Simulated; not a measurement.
# Cs2TiCl6Na, PBE +U: a self-consistent calculation at fixed positions

Program: an electronic-structure code (development build), plane waves with its own PAW datasets. The cell is a known structure type with other elements put in, at an estimated volume. It was generated, and needn't be a real material.

## Input

Lengths are in Å, energies in eV and positions fractional. Keys for the starting density, mixing and convergence are left out.

```yaml
crystal:
  lattice:
    - [0.0, 5.154089, 5.154089]
    - [5.154089, 0.0, 5.154089]
    - [5.154089, 5.154089, 0.0]
  atoms:
    - { symbol: Cs, position: [0.75, 0.75, 0.75] }
    - { symbol: Cs, position: [0.25, 0.25, 0.25] }
    - { symbol: Ti, position: [0.0, 0.0, 0.0], spin: 1.0 }
    - { symbol: Cl, position: [0.7696, 0.7696, 0.2304] }
    - { symbol: Cl, position: [0.2304, 0.2304, 0.7696] }
    - { symbol: Cl, position: [0.2304, 0.7696, 0.7696] }
    - { symbol: Cl, position: [0.7696, 0.2304, 0.2304] }
    - { symbol: Cl, position: [0.7696, 0.2304, 0.7696] }
    - { symbol: Cl, position: [0.2304, 0.7696, 0.2304] }
    - { symbol: Na, position: [0.5, 0.5, 0.5] }
kpoints:
  mp_grid: { grid: [3, 3, 3], shift: [0.0, 0.0, 0.0] }
magnetization:
  spin_polarized: true
scf:
  occupations: { method: fermi_dirac }
hamiltonian:
  pseudopotentials: { kind: paw }
  xc: pbe
  hubbard:
    sites: [{ species: Ti, l: d, u_eff: 5.32 }]
    projectors: all-electron-ortho-atomic
basis:
  ecutwfc: 420
```

## Result

- Free energy: -21819.7835 eV per cell, -2181.9783 eV per atom (its zero depends on the PAW datasets)
- Energy extrapolated to zero smearing: -21819.7835 eV per cell
- Valence electrons: 81
- k-points at the start of the run: 14 (the crystal's symmetry wasn't imposed)
- Spin: collinear
- Total spin moment of the cell: about 1.0 μB

Electrons near each atom are the smooth valence density's integral over a sphere (radii in Å: Cs 1.40, Ti 1.40, Cl 1.28, Na 1.40). The spheres may overlap, only waves up to 11 Å⁻¹ are summed, and the values aren't ionic charges. The spin moments are the program's own, from other spheres that don't overlap.

| Atom | Electrons | Spin moment, μB |
|---|---|---|
| Cs 1 | 6.69 | 0.00 |
| Cs 2 | 6.69 | 0.00 |
| Ti 3 | 10.94 | 0.82 |
| Cl 4 | 6.29 | -0.01 |
| Cl 5 | 6.29 | -0.01 |
| Cl 6 | 6.29 | -0.01 |
| Cl 7 | 6.29 | -0.01 |
| Cl 8 | 6.29 | 0.00 |
| Cl 9 | 6.29 | 0.00 |
| Na 10 | 8.25 | 0.00 |

Eigenvalues of the Hubbard occupation matrices (spin up; spin down):

- Ti 3 3d: 0.09 0.09 0.24 0.26 0.99; 0.06 0.08 0.08 0.22 0.23

Long-wave Fourier components of the smooth valence density, as its integral over the cell times exp(-iG·r), in electrons:

| h k l | d, Å | Re | Im |
|---|---|---|---|
| 0 1 0 | 5.951 | 6.46 | 0.00 |
| 1 0 0 | 5.951 | 6.48 | 0.00 |
| 1 1 1 | 5.951 | 6.46 | 0.00 |
| 0 0 1 | 5.951 | 6.48 | 0.00 |
| 0 1 1 | 5.154 | 17.1 | 0.00 |
| 1 0 1 | 5.154 | 17.0 | 0.00 |
| 1 1 0 | 5.154 | 17.1 | 0.00 |
| 1 -1 0 | 3.644 | 15.1 | 0.00 |
| 1 2 1 | 3.644 | 15.0 | 0.00 |
| 2 1 1 | 3.644 | 15.1 | 0.00 |
| 0 1 -1 | 3.644 | 15.1 | 0.00 |
| 1 0 -1 | 3.644 | 15.2 | 0.00 |
| 1 1 2 | 3.644 | 15.1 | 0.00 |
| 0 2 1 | 3.108 | -0.29 | 0.00 |

This state isn't known to be the ground state.
